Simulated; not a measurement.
# Cs2InAgCl6, PBE: a self-consistent calculation at fixed positions

Program: an electronic-structure code (development build), plane waves with its own PAW datasets. The cell matches entry 1546186 of the Crystallography Open Database, at 1.010 times its volume per atom.

## Input

Lengths are in Å, energies in eV and positions fractional. Keys for the starting density, mixing and convergence are left out.

```yaml
crystal:
  lattice:
    - [0.0, 5.252254, 5.252254]
    - [5.252254, 0.0, 5.252254]
    - [5.252254, 5.252254, 0.0]
  atoms:
    - { symbol: Cs, position: [0.25, 0.25, 0.25] }
    - { symbol: Cs, position: [0.75, 0.75, 0.75] }
    - { symbol: In, position: [0.0, 0.0, 0.0] }
    - { symbol: Ag, position: [0.5, 0.5, 0.5] }
    - { symbol: Cl, position: [0.76021, 0.23979, 0.23979] }
    - { symbol: Cl, position: [0.23979, 0.76021, 0.23979] }
    - { symbol: Cl, position: [0.23979, 0.76021, 0.76021] }
    - { symbol: Cl, position: [0.76021, 0.23979, 0.76021] }
    - { symbol: Cl, position: [0.23979, 0.23979, 0.76021] }
    - { symbol: Cl, position: [0.76021, 0.76021, 0.23979] }
kpoints:
  mp_grid: { grid: [3, 3, 3], shift: [0.0, 0.0, 0.0] }
magnetization:
  spin_polarized: false
scf:
  occupations: { method: fermi_dirac }
  lower_state_search: "off"
hamiltonian:
  pseudopotentials: { kind: paw }
  xc: pbe
basis:
  ecutwfc: 420
```

## Result

- Free energy: -31020.7744 eV per cell, -3102.0774 eV per atom (its zero depends on the PAW datasets)
- Energy extrapolated to zero smearing: -31020.7740 eV per cell
- Valence electrons: 92
- k-points at the start of the run: 4
- Spin: not polarised

Electrons near each atom are the smooth valence density's integral over a sphere (radii in Å: Cs 1.40, In 1.40, Ag 1.40, Cl 1.28). The spheres may overlap, only waves up to 11 Å⁻¹ are summed, and the values aren't ionic charges.

| Atom | Electrons |
|---|---|
| Cs 1 | 6.68 |
| Cs 2 | 6.68 |
| In 3 | 11.41 |
| Ag 4 | 17.85 |
| Cl 5 | 6.23 |
| Cl 6 | 6.23 |
| Cl 7 | 6.23 |
| Cl 8 | 6.23 |
| Cl 9 | 6.23 |
| Cl 10 | 6.23 |

Long-wave Fourier components of the smooth valence density, as its integral over the cell times exp(-iG·r), in electrons:

| h k l | d, Å | Re | Im |
|---|---|---|---|
| 0 0 1 | 6.065 | -3.70 | 0.00 |
| 0 1 0 | 6.065 | -3.70 | 0.00 |
| 1 0 0 | 6.065 | -3.70 | 0.00 |
| 1 1 1 | 6.065 | -3.70 | 0.00 |
| 0 1 1 | 5.252 | 26.1 | 0.00 |
| 1 0 1 | 5.252 | 26.1 | 0.00 |
| 1 1 0 | 5.252 | 26.1 | 0.00 |
| 0 1 -1 | 3.714 | 22.6 | 0.00 |
| 1 0 -1 | 3.714 | 22.6 | 0.00 |
| 1 1 2 | 3.714 | 22.6 | 0.00 |
| 1 2 1 | 3.714 | 22.6 | 0.00 |
| 1 -1 0 | 3.714 | 22.6 | 0.00 |
| 2 1 1 | 3.714 | 22.6 | 0.00 |
| 0 1 2 | 3.167 | -5.81 | 0.00 |

This state isn't known to be the ground state.
